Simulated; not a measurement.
# F6CrHg, PBE: a self-consistent calculation at fixed positions

Program: an electronic-structure code (development build), plane waves with its own PAW datasets. The cell is strained, with displaced atoms. It was generated, and needn't be a real material.

## Input

Lengths are in Å, energies in eV and positions fractional. Keys for the starting density, mixing and convergence are left out.

```yaml
crystal:
  lattice:
    - [5.140439, -0.054463, 0.018767]
    - [-2.617386, 4.457237, 0.026198]
    - [0.048846, -2.915236, 4.777578]
  atoms:
    - { symbol: F, position: [0.281349, 0.877571, 0.81527] }
    - { symbol: F, position: [0.935472, 0.151808, 0.78632] }
    - { symbol: F, position: [0.59134, 0.565788, 0.798865] }
    - { symbol: F, position: [0.787331, 0.200246, 0.198488] }
    - { symbol: F, position: [0.144489, 0.894682, 0.242961] }
    - { symbol: F, position: [0.396614, 0.4745, 0.228386] }
    - { symbol: Cr, position: [0.001647, 0.027599, 0.006357] }
    - { symbol: Hg, position: [0.517694, 0.022966, 0.505765] }
kpoints:
  mp_grid: { grid: [4, 5, 4], shift: [0.5, 0.0, 0.5] }
magnetization:
  spin_polarized: false
scf:
  occupations: { method: fermi_dirac }
  lower_state_search: "off"
hamiltonian:
  pseudopotentials: { kind: paw }
  xc: pbe
basis:
  ecutwfc: 420
```

## Result

- Free energy: -22039.1809 eV per cell, -2754.8976 eV per atom (its zero depends on the PAW datasets)
- Energy extrapolated to zero smearing: -22039.0037 eV per cell
- Valence electrons: 76
- k-points at the start of the run: 40
- Spin: not polarised

Electrons near each atom are the smooth valence density's integral over a sphere (radii in Å: F 0.96, Cr 1.40, Hg 1.40). The spheres may overlap, only waves up to 11 Å⁻¹ are summed, and the values aren't ionic charges.

| Atom | Electrons |
|---|---|
| F 1 | 6.64 |
| F 2 | 6.72 |
| F 3 | 6.63 |
| F 4 | 6.67 |
| F 5 | 6.70 |
| F 6 | 6.66 |
| Cr 7 | 14.44 |
| Hg 8 | 18.43 |

Long-wave Fourier components of the smooth valence density, as its integral over the cell times exp(-iG·r), in electrons:

| h k l | d, Å | Re | Im |
|---|---|---|---|
| 0 0 1 | 4.801 | 4.33 | -0.47 |
| 1 -1 0 | 4.286 | -2.17 | 2.68 |
| 1 0 0 | 4.229 | -4.89 | -1.38 |
| 0 1 -1 | 4.214 | 0.57 | -1.83 |
| 1 -1 1 | 3.806 | 22.1 | 3.95 |
| 0 1 0 | 3.800 | 27.4 | -5.10 |
| 1 0 -1 | 3.734 | 26.5 | 0.38 |
| 1 -1 -1 | 2.810 | 21.3 | 1.59 |
| 1 0 1 | 2.808 | 17.2 | -2.61 |
| 0 1 -2 | 2.772 | 23.4 | -1.88 |
| 1 -2 1 | 2.584 | 0.87 | 2.30 |
| 2 -1 0 | 2.570 | 2.91 | 2.08 |
| 1 1 -1 | 2.537 | 10.7 | -2.80 |
| 0 1 1 | 2.433 | -4.96 | 0.96 |

This state isn't known to be the ground state.
